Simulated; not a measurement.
# NGeCa3, r2SCAN: a self-consistent calculation at fixed positions

Program: an electronic-structure code (development build), plane waves with its own PAW datasets. The cell is a known structure type with other elements put in, at an estimated volume. It was generated, and needn't be a real material.

## Input

Lengths are in Å, energies in eV and positions fractional. Keys for the starting density, mixing and convergence are left out.

```yaml
crystal:
  lattice:
    - [4.868883, 0.0, 0.0]
    - [0.0, 4.868883, 0.0]
    - [0.0, 0.0, 4.868883]
  atoms:
    - { symbol: "N", position: [0.0, 0.0, 0.0] }
    - { symbol: Ge, position: [0.5, 0.5, 0.5] }
    - { symbol: Ca, position: [0.0, 0.5, 0.5] }
    - { symbol: Ca, position: [0.5, 0.0, 0.5] }
    - { symbol: Ca, position: [0.5, 0.5, 0.0] }
kpoints:
  mp_grid: { grid: [4, 4, 4], shift: [0.5, 0.5, 0.5] }
magnetization:
  spin_polarized: false
scf:
  occupations: { method: fermi_dirac, width: 0.014 }
  lower_state_search: "off"
hamiltonian:
  pseudopotentials: { kind: paw }
  xc: r2scan
basis:
  ecutwfc: 500
```

## Result

- Free energy: -10147.4543 eV per cell, -2029.4909 eV per atom (its zero depends on the PAW datasets)
- Energy extrapolated to zero smearing: -10147.4495 eV per cell
- Valence electrons: 49
- k-points at the start of the run: 4
- Spin: not polarised

Electrons near each atom are the smooth valence density's integral over a sphere (radii in Å: N 1.02, Ge 1.40, Ca 1.40). The spheres may overlap, only waves up to 11 Å⁻¹ are summed, and the values aren't ionic charges.

| Atom | Electrons |
|---|---|
| N 1 | 4.29 |
| Ge 2 | 13.83 |
| Ca 3 | 8.76 |
| Ca 4 | 8.76 |
| Ca 5 | 8.76 |

Long-wave Fourier components of the smooth valence density, as its integral over the cell times exp(-iG·r), in electrons:

| h k l | d, Å | Re | Im |
|---|---|---|---|
| 0 0 1 | 4.869 | -15.3 | 0.00 |
| 0 1 0 | 4.869 | -15.3 | 0.00 |
| 1 0 0 | 4.869 | -15.3 | 0.00 |
| 0 1 1 | 3.443 | 8.38 | 0.00 |
| 0 1 -1 | 3.443 | 8.38 | 0.00 |
| 1 0 1 | 3.443 | 8.38 | 0.00 |
| 1 0 -1 | 3.443 | 8.38 | 0.00 |
| 1 1 0 | 3.443 | 8.38 | 0.00 |
| 1 -1 0 | 3.443 | 8.38 | 0.00 |
| 1 1 1 | 2.811 | 9.74 | 0.00 |
| 1 1 -1 | 2.811 | 9.74 | 0.00 |
| 1 -1 1 | 2.811 | 9.74 | 0.00 |
| 1 -1 -1 | 2.811 | 9.74 | 0.00 |
| 0 0 2 | 2.434 | 24.9 | 0.00 |

This state isn't known to be the ground state.
